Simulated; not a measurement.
# TeK2Cl6, ωPBEh: a self-consistent calculation at fixed positions

Program: an electronic-structure code (development build), plane waves with its own PAW datasets. The cell matches entry 1010188 of the Crystallography Open Database, at 0.995 times its volume per atom.

## Input

Lengths are in Å, energies in eV and positions fractional. Keys for the starting density, mixing and convergence are left out.

```yaml
crystal:
  lattice:
    - [0.0, 7.158339, 0.0]
    - [7.158339, 0.0, 0.0]
    - [3.579169, 3.579169, -5.061754]
  atoms:
    - { symbol: Te, position: [0.0, 0.0, 0.0] }
    - { symbol: K, position: [0.25, 0.75, 0.5] }
    - { symbol: K, position: [0.75, 0.25, 0.5] }
    - { symbol: Cl, position: [0.25, 0.25, 0.5] }
    - { symbol: Cl, position: [0.75, 0.75, 0.5] }
    - { symbol: Cl, position: [0.251, 0.251, 0.0] }
    - { symbol: Cl, position: [0.251, 0.749, 0.0] }
    - { symbol: Cl, position: [0.749, 0.749, 0.0] }
    - { symbol: Cl, position: [0.749, 0.251, 0.0] }
kpoints:
  mp_grid: { grid: [2, 2, 2], shift: [0, 0, 0] }
magnetization:
  spin_polarized: false
scf:
  occupations: { method: methfessel_paxton, width: 0.0116 }
hamiltonian:
  pseudopotentials: { kind: paw }
  xc: wpbeh
basis:
  ecutwfc: 420
```

## Result

The hybrid ran on the mesh above. Its free energy and density were then corrected to a 3×3×4 mesh, by adding the change that a PBE run showed between the two meshes.

- Free energy: -16556.2013 eV per cell, -1839.5779 eV per atom (its zero depends on the PAW datasets)
- Valence electrons: 76
- k-points at the start of the run: 4
- Spin: not polarised

Electrons near each atom are the smooth valence density's integral over a sphere (radii in Å: Te 1.40, K 1.40, Cl 1.28). The spheres may overlap, only waves up to 11 Å⁻¹ are summed, and the values aren't ionic charges.

| Atom | Electrons |
|---|---|
| Te 1 | 13.80 |
| K 2 | 7.77 |
| K 3 | 7.77 |
| Cl 4 | 6.21 |
| Cl 5 | 6.21 |
| Cl 6 | 6.21 |
| Cl 7 | 6.21 |
| Cl 8 | 6.21 |
| Cl 9 | 6.21 |

Long-wave Fourier components of the smooth valence density, as its integral over the cell times exp(-iG·r), in electrons:

| h k l | d, Å | Re | Im |
|---|---|---|---|
| 0 1 0 | 5.845 | 13.1 | 0.00 |
| 0 1 1 | 5.845 | 13.1 | 0.00 |
| 1 0 0 | 5.845 | 13.1 | 0.00 |
| 1 0 1 | 5.845 | 13.1 | 0.00 |
| 0 0 1 | 5.062 | 9.77 | 0.00 |
| 1 -1 0 | 5.062 | 9.77 | 0.00 |
| 1 1 1 | 5.062 | 9.77 | 0.00 |
| 1 1 0 | 3.579 | 13.2 | 0.00 |
| 1 1 2 | 3.579 | 13.2 | 0.00 |
| 1 -1 1 | 3.579 | 13.2 | 0.00 |
| 1 -1 -1 | 3.579 | 13.2 | 0.00 |
| 0 2 1 | 3.579 | 13.2 | 0.00 |
| 2 0 1 | 3.579 | 13.2 | 0.00 |
| 0 1 2 | 3.052 | 9.21 | 0.00 |

This state isn't known to be the ground state.
